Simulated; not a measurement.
# O3TiLa, a composed functional: a self-consistent calculation at fixed positions

Program: an electronic-structure code (development build), plane waves with its own PAW datasets. The cell is strained, with displaced atoms. It was generated, and needn't be a real material.

## Input

Lengths are in Å, energies in eV and positions fractional. Keys for the starting density, mixing and convergence are left out.

```yaml
crystal:
  lattice:
    - [3.922036, 0.026833, 0.013548]
    - [0.026833, 3.896008, 0.002039]
    - [0.013548, 0.002039, 3.889944]
  atoms:
    - { symbol: O, position: [0.486849, 0.504732, 0.963159] }
    - { symbol: O, position: [0.014716, 0.478056, 0.502133] }
    - { symbol: O, position: [0.523348, 0.009758, 0.483815] }
    - { symbol: Ti, position: [0.492092, 0.508878, 0.504025], spin: 1.0 }
    - { symbol: La, position: [0.999691, 0.005286, 0.981565] }
kpoints:
  mp_grid: { grid: [3, 3, 3], shift: [0, 0, 0] }
magnetization:
  spin_polarized: true
scf:
  occupations: { method: fermi_dirac }
hamiltonian:
  pseudopotentials: { kind: paw }
  xc: { preset: r2scan0, exx: 0.217 }
basis:
  ecutwfc: 500
```

## Result

The hybrid ran on the mesh above. Its free energy and density were then corrected to a 5×5×5 mesh, by adding the change that an r2SCAN run showed between the two meshes.

- Free energy: -10481.4866 eV per cell, -2096.2973 eV per atom (its zero depends on the PAW datasets)
- Valence electrons: 41
- k-points at the start of the run: 14
- Spin: collinear
- Total spin moment of the cell: about 0.2 μB

Electrons near each atom are the smooth valence density's integral over a sphere (radii in Å: O 0.95, Ti 1.40, La 1.40). The spheres may overlap, only waves up to 11 Å⁻¹ are summed, and the values aren't ionic charges. The spin moments are the program's own, from other spheres that don't overlap.

| Atom | Electrons | Spin moment, μB |
|---|---|---|
| O 1 | 5.85 | -0.01 |
| O 2 | 5.83 | 0.01 |
| O 3 | 5.82 | 0.00 |
| Ti 4 | 12.41 | 0.10 |
| La 5 | 8.08 | 0.01 |

Long-wave Fourier components of the smooth valence density, as the integral over the cell of the density times exp(-iG·r), in electrons:

| h k l | d, Å | Re | Im |
|---|---|---|---|
| 1 0 0 | 3.922 | -7.98 | -0.57 |
| 0 1 0 | 3.896 | -8.02 | -0.59 |
| 0 0 1 | 3.890 | -8.22 | 1.62 |
| 1 1 0 | 2.783 | 6.02 | 0.78 |
| 1 0 1 | 2.771 | 6.09 | -0.51 |
| 0 1 1 | 2.754 | 5.84 | -0.78 |
| 1 0 -1 | 2.752 | 5.71 | 0.05 |
| 0 1 -1 | 2.751 | 5.96 | 1.77 |
| 1 -1 0 | 2.745 | 5.86 | 2.67 |
| 1 1 1 | 2.269 | 7.22 | 1.11 |
| 1 1 -1 | 2.257 | 7.05 | -1.95 |
| 1 -1 1 | 2.247 | 6.94 | 0.27 |
| 1 -1 -1 | 2.238 | 7.10 | -2.75 |
| 2 0 0 | 1.961 | 14.6 | -0.46 |

This state isn't known to be the ground state. The atoms' spin moments are those before the correction to the finer mesh. A hybrid can settle in a wrong state on a partly filled d or f shell, so these values are doubtful.
